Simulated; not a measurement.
# CoSc3C4, r2SCAN: a self-consistent calculation at fixed positions

Program: an electronic-structure code (development build), plane waves with its own PAW datasets. The cell is strained, with displaced atoms. It was generated, and needn't be a real material.

## Input

Lengths are in Å, energies in eV and positions fractional. Keys for the starting density, mixing and convergence are left out.

```yaml
crystal:
  lattice:
    - [0.019282, 4.349744, -0.069525]
    - [3.310301, 0.014962, 0.010215]
    - [1.64674, 2.277683, -5.940536]
  atoms:
    - { symbol: Co, position: [0.003733, 0.503388, 0.996917] }
    - { symbol: Sc, position: [0.50371, 0.997812, 0.996311] }
    - { symbol: Sc, position: [0.80154, 0.813797, 0.376525] }
    - { symbol: Sc, position: [0.177223, 0.194263, 0.622577] }
    - { symbol: C, position: [0.455731, 0.623105, 0.748187] }
    - { symbol: C, position: [0.793356, 0.639597, 0.744225] }
    - { symbol: C, position: [0.541422, 0.387626, 0.252083] }
    - { symbol: C, position: [0.213003, 0.375028, 0.249559] }
kpoints:
  mp_grid: { grid: [5, 6, 3], shift: [0.5, 0.5, 0.5] }
magnetization:
  spin_polarized: false
scf:
  occupations: { method: gaussian, width: 0.1172 }
  lower_state_search: "off"
hamiltonian:
  pseudopotentials: { kind: paw }
  xc: r2scan
basis:
  ecutwfc: 500
```

## Result

- Free energy: -12564.0969 eV per cell, -1570.5121 eV per atom (its zero depends on the PAW datasets)
- Energy extrapolated to zero smearing: -12564.0858 eV per cell
- Valence electrons: 66
- k-points at the start of the run: 45
- Spin: not polarised

Electrons near each atom are the smooth valence density's integral over a sphere (radii in Å: Co 1.39, Sc 1.40, C 1.06). The spheres may overlap, only waves up to 11 Å⁻¹ are summed, and the values aren't ionic charges.

| Atom | Electrons |
|---|---|
| Co 1 | 17.31 |
| Sc 2 | 10.10 |
| Sc 3 | 9.95 |
| Sc 4 | 10.00 |
| C 5 | 4.17 |
| C 6 | 4.19 |
| C 7 | 4.22 |
| C 8 | 4.19 |

Long-wave Fourier components of the smooth valence density, as its integral over the cell times exp(-iG·r), in electrons:

| h k l | d, Å | Re | Im |
|---|---|---|---|
| 0 0 1 | 5.909 | 11.4 | 0.49 |
| 1 0 1 | 4.124 | 8.21 | 0.38 |
| 1 0 0 | 4.039 | 8.22 | 0.17 |
| 0 1 0 | 3.193 | -8.54 | 0.53 |
| 0 1 1 | 3.182 | -8.14 | 0.38 |
| 1 0 2 | 2.967 | -1.81 | -0.79 |
| 0 0 2 | 2.954 | 9.80 | 0.60 |
| 1 0 -1 | 2.874 | -1.83 | -1.16 |
| 1 1 1 | 2.645 | -2.27 | 0.57 |
| 1 -1 0 | 2.622 | -1.65 | 1.42 |
| 0 1 -1 | 2.542 | -10.1 | 0.41 |
| 0 1 2 | 2.526 | -10.2 | 0.20 |
| 1 1 2 | 2.428 | -23.8 | -0.47 |
| 1 -1 1 | 2.419 | -23.8 | -0.81 |

This state isn't known to be the ground state.
